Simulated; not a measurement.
# Re4Ti4, r2SCAN: a self-consistent calculation at fixed positions

Program: an electronic-structure code (development build), plane waves with its own PAW datasets. The cell is strained, with displaced atoms. It was generated, and needn't be a real material.

## Input

Lengths are in Å, energies in eV and positions fractional. Keys for the starting density, mixing and convergence are left out.

```yaml
crystal:
  lattice:
    - [6.179941, 0.003017, 0.020616]
    - [0.003017, 6.18864, -0.002149]
    - [0.010308, -0.001074, 3.107375]
  atoms:
    - { symbol: Re, position: [0.01513, 0.001134, 0.008013] }
    - { symbol: Re, position: [0.016698, 0.48945, 0.006029] }
    - { symbol: Re, position: [0.505271, 0.986062, 0.984446] }
    - { symbol: Re, position: [0.507663, 0.508589, 0.008878] }
    - { symbol: Ti, position: [0.254602, 0.231429, 0.49321] }
    - { symbol: Ti, position: [0.250298, 0.747196, 0.497771] }
    - { symbol: Ti, position: [0.757473, 0.239477, 0.480966] }
    - { symbol: Ti, position: [0.774223, 0.761453, 0.515792] }
kpoints:
  mp_grid: { grid: [3, 3, 6], shift: [0.5, 0.5, 0.5] }
magnetization:
  spin_polarized: false
scf:
  occupations: { method: fermi_dirac, width: 0.0229 }
  lower_state_search: "off"
hamiltonian:
  pseudopotentials: { kind: paw }
  xc: r2scan
basis:
  ecutwfc: 500
```

## Result

- Free energy: -53543.7789 eV per cell, -6692.9724 eV per atom (its zero depends on the PAW datasets)
- Energy extrapolated to zero smearing: -53543.7748 eV per cell
- Valence electrons: 108
- k-points at the start of the run: 27
- Spin: not polarised

Electrons near each atom are the smooth valence density's integral over a sphere (radii in Å: Re 1.40, Ti 1.40). The spheres may overlap, only waves up to 11 Å⁻¹ are summed, and the values aren't ionic charges.

| Atom | Electrons |
|---|---|
| Re 1 | 13.98 |
| Re 2 | 13.81 |
| Re 3 | 13.86 |
| Re 4 | 13.72 |
| Ti 5 | 11.43 |
| Ti 6 | 11.47 |
| Ti 7 | 11.31 |
| Ti 8 | 11.38 |

Long-wave Fourier components of the smooth valence density, as its integral over the cell times exp(-iG·r), in electrons:

| h k l | d, Å | Re | Im |
|---|---|---|---|
| 0 1 0 | 6.189 | 2.50 | 0.95 |
| 1 0 0 | 6.180 | 1.66 | -1.67 |
| 1 1 0 | 4.375 | 0.17 | -0.89 |
| 1 -1 0 | 4.371 | 0.13 | 1.48 |
| 0 0 1 | 3.107 | 4.22 | -0.98 |
| 0 2 0 | 3.094 | 4.25 | -0.34 |
| 2 0 0 | 3.090 | 4.12 | -1.37 |
| 1 0 1 | 2.784 | -1.47 | -1.65 |
| 0 1 -1 | 2.778 | 0.15 | -0.58 |
| 0 1 1 | 2.776 | -3.38 | 1.47 |
| 1 0 -1 | 2.769 | -0.83 | 0.20 |
| 1 2 0 | 2.768 | -2.90 | -0.32 |
| 1 -2 0 | 2.766 | 0.73 | -1.39 |
| 2 1 0 | 2.766 | -2.59 | 1.34 |

This state isn't known to be the ground state.
